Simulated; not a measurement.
# Ag, a composed functional with spin-orbit coupling: a self-consistent calculation at fixed positions

Program: an electronic-structure code (development build), plane waves with its own PAW datasets. The cell is a known structure type with other elements put in, at an estimated volume. It was generated, and needn't be a real material.

## Input

Lengths are in Å, energies in eV and positions fractional. Keys for the starting density, mixing and convergence are left out.

```yaml
crystal:
  lattice:
    - [-1.775644, 1.775644, 1.775644]
    - [1.775644, -1.775644, 1.775644]
    - [1.775644, 1.775644, -1.775644]
  atoms:
    - { symbol: Ag, position: [0.0, 0.0, 0.0] }
kpoints:
  mp_grid: { grid: [4, 4, 4], shift: [0, 0, 0] }
magnetization:
  noncollinear: true
  spin_orbit: true
scf:
  occupations: { method: fermi_dirac }
hamiltonian:
  pseudopotentials: { kind: paw_fr }
  xc: { exchange: pbesol, correlation: pbesol, exx: { coeff: 0.304 } }
basis:
  ecutwfc: 420
```

## Result

The hybrid ran on the mesh above. Its free energy and density were then corrected to a 7×7×7 mesh, by adding the change that a PBEsol run showed between the two meshes.

- Free energy: -7546.8204 eV per cell, -7546.8204 eV per atom (its zero depends on the PAW datasets)
- Valence electrons: 19
- k-points at the start of the run: 8
- Spin: spinor wavefunctions, with every site's spin moment under 0.01 μB

Electrons near each atom are the smooth valence density's integral over a sphere (radii in Å: Ag 1.40). The spheres may overlap, only waves up to 11 Å⁻¹ are summed, and the values aren't ionic charges.

| Atom | Electrons |
|---|---|
| Ag 1 | 17.88 |

Long-wave Fourier components of the smooth valence density, as its integral over the cell times exp(-iG·r), in electrons:

| h k l | d, Å | Re | Im |
|---|---|---|---|
| 0 0 1 | 2.511 | 10.9 | 0.00 |
| 0 1 0 | 2.511 | 10.9 | 0.00 |
| 0 1 -1 | 2.511 | 10.9 | 0.00 |
| 1 0 0 | 2.511 | 10.9 | 0.00 |
| 1 0 -1 | 2.511 | 10.9 | 0.00 |
| 1 -1 0 | 2.511 | 10.9 | 0.00 |
| 1 1 -1 | 1.776 | 7.04 | 0.00 |
| 1 -1 1 | 1.776 | 7.04 | 0.00 |
| 1 -1 -1 | 1.776 | 7.04 | 0.00 |
| 0 1 1 | 1.450 | 4.68 | 0.00 |
| 0 1 -2 | 1.450 | 4.68 | 0.00 |
| 0 2 -1 | 1.450 | 4.68 | 0.00 |
| 1 0 1 | 1.450 | 4.68 | 0.00 |
| 1 0 -2 | 1.450 | 4.68 | 0.00 |

A later search on this cell and these settings reached a state 103 meV per atom lower, so the state above isn't the ground state.
